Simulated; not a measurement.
# Na2Ir2F6, PBE: a self-consistent calculation at fixed positions

Program: an electronic-structure code (development build), plane waves with its own PAW datasets. The cell is a known structure type with other elements put in, at an estimated volume. It was generated, and needn't be a real material.

## Input

Lengths are in Å, energies in eV and positions fractional. Keys for the starting density, mixing and convergence are left out.

```yaml
crystal:
  lattice:
    - [3.170243, 0.0, 0.0]
    - [1.585121, -5.157225, 0.0]
    - [0.0, 0.0, -7.536013]
  atoms:
    - { symbol: Na, position: [0.7457, 0.5086, 0.75] }
    - { symbol: Na, position: [0.2543, 0.4914, 0.25] }
    - { symbol: Ir, position: [0.0, 0.0, 0.0] }
    - { symbol: Ir, position: [0.0, 0.0, 0.5] }
    - { symbol: F, position: [0.0842, 0.8316, 0.75] }
    - { symbol: F, position: [0.9158, 0.1684, 0.25] }
    - { symbol: F, position: [0.6278, 0.7444, 0.0563] }
    - { symbol: F, position: [0.3722, 0.2556, 0.5563] }
    - { symbol: F, position: [0.3722, 0.2556, 0.9437] }
    - { symbol: F, position: [0.6278, 0.7444, 0.4437] }
kpoints:
  mp_grid: { grid: [6, 4, 3], shift: [0.0, 0.0, 0.5] }
magnetization:
  spin_polarized: false
scf:
  occupations: { method: fermi_dirac }
  lower_state_search: "off"
hamiltonian:
  pseudopotentials: { kind: paw }
  xc: pbe
basis:
  ecutwfc: 420
```

## Result

- Free energy: -31689.2943 eV per cell, -3168.9294 eV per atom (its zero depends on the PAW datasets)
- Energy extrapolated to zero smearing: -31689.1580 eV per cell
- Valence electrons: 94
- k-points at the start of the run: 28
- Spin: not polarised

Electrons near each atom are the smooth valence density's integral over a sphere (radii in Å: Na 1.40, Ir 1.40, F 0.96). The spheres may overlap, only waves up to 11 Å⁻¹ are summed, and the values aren't ionic charges.

| Atom | Electrons |
|---|---|
| Na 1 | 8.32 |
| Na 2 | 8.32 |
| Ir 3 | 16.03 |
| Ir 4 | 16.03 |
| F 5 | 6.75 |
| F 6 | 6.75 |
| F 7 | 6.72 |
| F 8 | 6.72 |
| F 9 | 6.72 |
| F 10 | 6.72 |

Long-wave Fourier components of the smooth valence density, as its integral over the cell times exp(-iG·r), in electrons:

| h k l | d, Å | Re | Im |
|---|---|---|---|
| 0 1 0 | 5.157 | 17.6 | 0.00 |
| 0 1 1 | 4.256 | -3.00 | 0.00 |
| 0 1 -1 | 4.256 | 3.00 | 0.00 |
| 0 0 2 | 3.768 | 15.5 | 0.00 |
| 0 1 2 | 3.042 | 27.4 | 0.00 |
| 0 1 -2 | 3.042 | 27.4 | 0.00 |
| 1 0 0 | 3.030 | 14.0 | 0.00 |
| 1 1 0 | 3.030 | 14.0 | 0.00 |
| 1 0 1 | 2.812 | -2.43 | 0.00 |
| 1 0 -1 | 2.812 | 2.43 | 0.00 |
| 1 1 1 | 2.812 | 2.43 | 0.00 |
| 1 1 -1 | 2.812 | -2.43 | 0.00 |
| 0 2 0 | 2.579 | 4.28 | 0.00 |
| 0 2 1 | 2.440 | -7.19 | 0.00 |

This state isn't known to be the ground state.
